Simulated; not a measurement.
# Sr2ZrO4, r2SCAN: a self-consistent calculation at fixed positions

Program: an electronic-structure code (development build), plane waves with its own PAW datasets. The cell is disordered. It was generated, and needn't be a real material.

## Input

Lengths are in Å, energies in eV and positions fractional. Keys for the starting density, mixing and convergence are left out.

```yaml
crystal:
  lattice:
    - [6.100131, -0.176646, -0.87673]
    - [0.319316, 3.824027, -0.304166]
    - [-0.594937, 0.569064, 4.607285]
  atoms:
    - { symbol: Sr, position: [0.074418, 0.239295, 0.789475] }
    - { symbol: Sr, position: [0.91382, 0.757924, 0.231375] }
    - { symbol: Zr, position: [0.528513, 0.023834, 0.672674] }
    - { symbol: O, position: [0.511059, 0.715167, 0.098813] }
    - { symbol: O, position: [0.671729, 0.515445, 0.523137] }
    - { symbol: O, position: [0.187404, 0.219932, 0.329517] }
    - { symbol: O, position: [0.39691, 0.38444, 0.221611] }
kpoints:
  mp_grid: { grid: [3, 5, 4], shift: [0.5, 0.5, 0.0] }
magnetization:
  spin_polarized: false
scf:
  occupations: { method: fermi_dirac }
  lower_state_search: "off"
hamiltonian:
  pseudopotentials: { kind: paw }
  xc: r2scan
basis:
  ecutwfc: 500
```

## Result

- Free energy: -13575.2267 eV per cell, -1939.3181 eV per atom (its zero depends on the PAW datasets)
- Energy extrapolated to zero smearing: -13575.1775 eV per cell
- Valence electrons: 56
- k-points at the start of the run: 31
- Spin: not polarised

Electrons near each atom are the smooth valence density's integral over a sphere (radii in Å: Sr 1.40, Zr 1.40, O 0.95). The spheres may overlap, only waves up to 11 Å⁻¹ are summed, and the values aren't ionic charges.

| Atom | Electrons |
|---|---|
| Sr 1 | 8.28 |
| Sr 2 | 8.26 |
| Zr 3 | 9.84 |
| O 4 | 5.60 |
| O 5 | 5.63 |
| O 6 | 5.72 |
| O 7 | 5.57 |

Long-wave Fourier components of the smooth valence density, as its integral over the cell times exp(-iG·r), in electrons:

| h k l | d, Å | Re | Im |
|---|---|---|---|
| 1 0 0 | 5.920 | -6.27 | -0.91 |
| 0 0 1 | 4.501 | -3.95 | -4.89 |
| 1 0 -1 | 4.171 | 5.23 | -1.67 |
| 0 1 0 | 3.836 | -0.81 | -3.89 |
| 1 1 0 | 3.338 | -11.3 | -5.33 |
| 1 0 1 | 3.189 | -2.11 | -3.89 |
| 1 -1 0 | 3.113 | 11.9 | 1.51 |
| 0 1 1 | 2.998 | 5.78 | 12.1 |
| 2 0 0 | 2.960 | 9.96 | -4.96 |
| 2 0 -1 | 2.856 | -4.38 | 2.23 |
| 0 1 -1 | 2.848 | -4.86 | -2.76 |
| 1 1 -1 | 2.832 | -3.63 | 2.90 |
| 1 -1 -1 | 2.816 | 4.74 | 20.2 |
| 1 1 1 | 2.552 | 7.56 | -0.44 |

This state isn't known to be the ground state.
